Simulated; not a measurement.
# RbF3V, B3LYP5: a self-consistent calculation at fixed positions

Program: an electronic-structure code (development build), plane waves with its own PAW datasets. The cell matches entry 4344528 of the Crystallography Open Database, at 1.014 times its volume per atom.

## Input

Lengths are in Å, energies in eV and positions fractional. Keys for the starting density, mixing and convergence are left out.

```yaml
crystal:
  lattice:
    - [4.201489, 0.0, 0.0]
    - [0.0, 4.201489, 0.0]
    - [0.0, 0.0, 4.201489]
  atoms:
    - { symbol: Rb, position: [0.0, 0.0, 0.0] }
    - { symbol: F, position: [0.5, 0.5, 0.0] }
    - { symbol: F, position: [0.0, 0.5, 0.5] }
    - { symbol: F, position: [0.5, 0.0, 0.5] }
    - { symbol: V, position: [0.5, 0.5, 0.5], spin: 2.0 }
kpoints:
  mp_grid: { grid: [3, 3, 3], shift: [0, 0, 0] }
magnetization:
  spin_polarized: true
scf:
  occupations: { method: methfessel_paxton, width: 0.0114 }
hamiltonian:
  pseudopotentials: { kind: paw }
  xc: b3lyp5
basis:
  ecutwfc: 420
```

## Result

The hybrid ran on the mesh above. Its free energy and density were then corrected to a 4×4×4 mesh, by adding the change that a BLYP run showed between the two meshes.

- Free energy: -8626.7475 eV per cell, -1725.3495 eV per atom (its zero depends on the PAW datasets)
- Valence electrons: 43
- k-points at the start of the run: 4
- Spin: collinear
- Total spin moment of the cell: about 3.0 μB

Electrons near each atom are the smooth valence density's integral over a sphere (radii in Å: Rb 1.40, F 0.96, V 1.40). The spheres may overlap, only waves up to 11 Å⁻¹ are summed, and the values aren't ionic charges. The spin moments are the program's own, from other spheres that don't overlap.

| Atom | Electrons | Spin moment, μB |
|---|---|---|
| Rb 1 | 7.47 | 0.00 |
| F 2 | 6.76 | 0.03 |
| F 3 | 6.76 | 0.03 |
| F 4 | 6.76 | 0.03 |
| V 5 | 12.16 | 2.30 |

Long-wave Fourier components of the smooth valence density, as its integral over the cell times exp(-iG·r), in electrons:

| h k l | d, Å | Re | Im |
|---|---|---|---|
| 0 0 1 | 4.202 | -10.5 | 0.00 |
| 0 1 0 | 4.202 | -10.5 | 0.00 |
| 1 0 0 | 4.202 | -10.5 | 0.00 |
| 0 1 1 | 2.971 | 6.93 | 0.00 |
| 0 1 -1 | 2.971 | 6.93 | 0.00 |
| 1 0 1 | 2.971 | 6.93 | 0.00 |
| 1 0 -1 | 2.971 | 6.93 | 0.00 |
| 1 1 0 | 2.971 | 6.93 | 0.00 |
| 1 -1 0 | 2.971 | 6.93 | 0.00 |
| 1 1 1 | 2.426 | 10.3 | 0.00 |
| 1 1 -1 | 2.426 | 10.3 | 0.00 |
| 1 -1 1 | 2.426 | 10.3 | 0.00 |
| 1 -1 -1 | 2.426 | 10.3 | 0.00 |
| 0 0 2 | 2.101 | 21.0 | 0.00 |

This state isn't known to be the ground state. A hybrid can settle in a wrong state on a partly filled d or f shell, so these values are doubtful.
